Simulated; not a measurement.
# Pt5Sr, PBE: a self-consistent calculation at fixed positions

Program: an electronic-structure code (development build), plane waves with its own PAW datasets. The cell matches entry 1523823 of the Crystallography Open Database, at 1.042 times its volume per atom.

## Input

Lengths are in Å, energies in eV and positions fractional. Keys for the starting density, mixing and convergence are left out.

```yaml
crystal:
  lattice:
    - [5.471578, 0.0, 0.0]
    - [-2.735789, 4.738527, 0.0]
    - [0.0, 0.0, 4.424304]
  atoms:
    - { symbol: Pt, position: [0.5, 0.0, 0.5] }
    - { symbol: Pt, position: [0.5, 0.5, 0.5] }
    - { symbol: Pt, position: [0.0, 0.5, 0.5] }
    - { symbol: Pt, position: [0.3333, 0.6667, 0.0] }
    - { symbol: Pt, position: [0.6666, 0.3333, 0.0] }
    - { symbol: Sr, position: [0.0, 0.0, 0.0] }
kpoints:
  mp_grid: { grid: [4, 4, 4], shift: [0.0, 0.0, 0.0] }
magnetization:
  spin_polarized: false
scf:
  occupations: { method: fermi_dirac }
  lower_state_search: "off"
hamiltonian:
  pseudopotentials: { kind: paw }
  xc: pbe
basis:
  ecutwfc: 420
```

## Result

- Free energy: -66162.5324 eV per cell, -11027.0887 eV per atom (its zero depends on the PAW datasets)
- Energy extrapolated to zero smearing: -66162.4545 eV per cell
- Valence electrons: 100
- k-points at the start of the run: 21
- Spin: not polarised

Electrons near each atom are the smooth valence density's integral over a sphere (radii in Å: Pt 1.40, Sr 1.40). The spheres may overlap, only waves up to 11 Å⁻¹ are summed, and the values aren't ionic charges.

| Atom | Electrons |
|---|---|
| Pt 1 | 17.03 |
| Pt 2 | 17.03 |
| Pt 3 | 17.03 |
| Pt 4 | 17.01 |
| Pt 5 | 17.01 |
| Sr 6 | 8.07 |

Long-wave Fourier components of the smooth valence density, as its integral over the cell times exp(-iG·r), in electrons:

| h k l | d, Å | Re | Im |
|---|---|---|---|
| 0 1 0 | 4.739 | -22.1 | 0.00 |
| 1 0 0 | 4.739 | -22.1 | 0.00 |
| 1 -1 0 | 4.739 | -22.1 | 0.00 |
| 0 0 1 | 4.424 | -7.31 | 0.00 |
| 0 1 1 | 3.234 | 4.99 | 0.00 |
| 0 1 -1 | 3.234 | 4.99 | 0.00 |
| 1 0 1 | 3.234 | 4.99 | 0.00 |
| 1 0 -1 | 3.234 | 4.99 | 0.00 |
| 1 -1 1 | 3.234 | 4.99 | 0.00 |
| 1 -1 -1 | 3.234 | 4.99 | 0.00 |
| 1 1 0 | 2.736 | 13.7 | 0.01 |
| 1 -2 0 | 2.736 | 13.7 | 0.01 |
| 2 -1 0 | 2.736 | 13.7 | 0.01 |
| 0 2 0 | 2.369 | 19.7 | 0.00 |

This state isn't known to be the ground state.
